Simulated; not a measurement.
# Cs2B6Re, PBEsol with spin-orbit coupling: a self-consistent calculation at fixed positions

Program: an electronic-structure code (development build), plane waves with its own PAW datasets. The cell is a known structure type with other elements put in, at an estimated volume. It was generated, and needn't be a real material.

## Input

Lengths are in Å, energies in eV and positions fractional. Keys for the starting density, mixing and convergence are left out.

```yaml
crystal:
  lattice:
    - [0.0, 4.203917, 4.203917]
    - [4.203917, 0.0, 4.203917]
    - [4.203917, 4.203917, 0.0]
  atoms:
    - { symbol: Cs, position: [0.25, 0.25, 0.25] }
    - { symbol: Cs, position: [0.75, 0.75, 0.75] }
    - { symbol: B, position: [0.7698, 0.2302, 0.2302] }
    - { symbol: B, position: [0.2302, 0.7698, 0.2302] }
    - { symbol: B, position: [0.2302, 0.7698, 0.7698] }
    - { symbol: B, position: [0.7698, 0.2302, 0.7698] }
    - { symbol: B, position: [0.2302, 0.2302, 0.7698] }
    - { symbol: B, position: [0.7698, 0.7698, 0.2302] }
    - { symbol: Re, position: [0.0, 0.0, 0.0] }
kpoints:
  mp_grid: { grid: [4, 4, 4], shift: [0.0, 0.0, 0.0] }
magnetization:
  noncollinear: true
  spin_orbit: true
scf:
  occupations: { method: fermi_dirac }
hamiltonian:
  pseudopotentials: { kind: paw_fr }
  xc: pbesol
basis:
  ecutwfc: 420
```

## Result

- Free energy: -22839.5301 eV per cell, -2537.7256 eV per atom (its zero depends on the PAW datasets)
- Energy extrapolated to zero smearing: -22839.4660 eV per cell
- Valence electrons: 51
- k-points at the start of the run: 8
- Spin: spinor wavefunctions, with every site's spin moment under 0.01 μB

Electrons near each atom are the smooth valence density's integral over a sphere (radii in Å: Cs 1.40, B 1.15, Re 1.40). The spheres may overlap, only waves up to 11 Å⁻¹ are summed, and the values aren't ionic charges.

| Atom | Electrons |
|---|---|
| Cs 1 | 6.82 |
| Cs 2 | 6.82 |
| B 3 | 2.57 |
| B 4 | 2.57 |
| B 5 | 2.57 |
| B 6 | 2.57 |
| B 7 | 2.57 |
| B 8 | 2.57 |
| Re 9 | 15.27 |

Long-wave Fourier components of the smooth valence density, as its integral over the cell times exp(-iG·r), in electrons:

| h k l | d, Å | Re | Im |
|---|---|---|---|
| 0 0 1 | 4.854 | 13.3 | 0.00 |
| 0 1 0 | 4.854 | 13.3 | 0.00 |
| 1 0 0 | 4.854 | 13.3 | 0.00 |
| 1 1 1 | 4.854 | 13.3 | 0.00 |
| 0 1 1 | 4.204 | 5.10 | 0.00 |
| 1 0 1 | 4.204 | 5.10 | 0.00 |
| 1 1 0 | 4.204 | 5.10 | 0.00 |
| 0 1 -1 | 2.973 | 11.9 | 0.00 |
| 1 0 -1 | 2.973 | 11.9 | 0.00 |
| 1 1 2 | 2.973 | 11.9 | 0.00 |
| 1 2 1 | 2.973 | 11.9 | 0.00 |
| 1 -1 0 | 2.973 | 11.9 | 0.00 |
| 2 1 1 | 2.973 | 11.9 | 0.00 |
| 0 1 2 | 2.535 | 6.48 | 0.00 |

This state isn't known to be the ground state.
